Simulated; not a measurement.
# S, PBE: a self-consistent calculation at fixed positions

Program: an electronic-structure code (development build), plane waves with its own PAW datasets. The cell is a known structure type with other elements put in, at an estimated volume. It was generated, and needn't be a real material.

## Input

Lengths are in Å, energies in eV and positions fractional. Keys for the starting density, mixing and convergence are left out.

```yaml
crystal:
  lattice:
    - [-1.883436, 1.883436, 1.550727]
    - [1.883436, -1.883436, 1.550727]
    - [1.883436, 1.883436, -1.550727]
  atoms:
    - { symbol: S, position: [0.0, 0.0, 0.0] }
kpoints:
  mp_grid: { grid: [7, 7, 7], shift: [0.0, 0.0, 0.0] }
magnetization:
  spin_polarized: false
scf:
  occupations: { method: methfessel_paxton, width: 0.211 }
  lower_state_search: "off"
hamiltonian:
  pseudopotentials: { kind: paw }
  xc: pbe
basis:
  ecutwfc: 420
```

## Result

- Free energy: -900.5507 eV per cell, -900.5507 eV per atom (its zero depends on the PAW datasets)
- Energy extrapolated to zero smearing: -900.5501 eV per cell
- Valence electrons: 6
- k-points at the start of the run: 40
- Spin: not polarised

Electrons near each atom are the smooth valence density's integral over a sphere (radii in Å: S 1.32). The spheres may overlap, only waves up to 11 Å⁻¹ are summed, and the values aren't ionic charges.

| Atom | Electrons |
|---|---|
| S 1 | 4.74 |

Long-wave Fourier components of the smooth valence density, as its integral over the cell times exp(-iG·r), in electrons:

| h k l | d, Å | Re | Im |
|---|---|---|---|
| 0 0 1 | 2.664 | 1.93 | 0.00 |
| 1 -1 0 | 2.664 | 1.93 | 0.00 |
| 0 1 -1 | 2.394 | 1.48 | 0.00 |
| 1 0 0 | 2.394 | 1.48 | 0.00 |
| 1 0 -1 | 2.394 | 1.48 | 0.00 |
| 0 1 0 | 2.394 | 1.48 | 0.00 |
| 1 -1 1 | 1.883 | 0.55 | 0.00 |
| 1 -1 -1 | 1.883 | 0.55 | 0.00 |
| 1 1 -1 | 1.551 | 0.10 | 0.00 |
| 1 1 0 | 1.340 | -0.10 | 0.00 |
| 1 1 -2 | 1.340 | -0.10 | 0.00 |
| 2 0 -1 | 1.340 | -0.10 | 0.00 |
| 0 2 -1 | 1.340 | -0.10 | 0.00 |
| 0 0 2 | 1.332 | -0.11 | 0.00 |

This state isn't known to be the ground state.
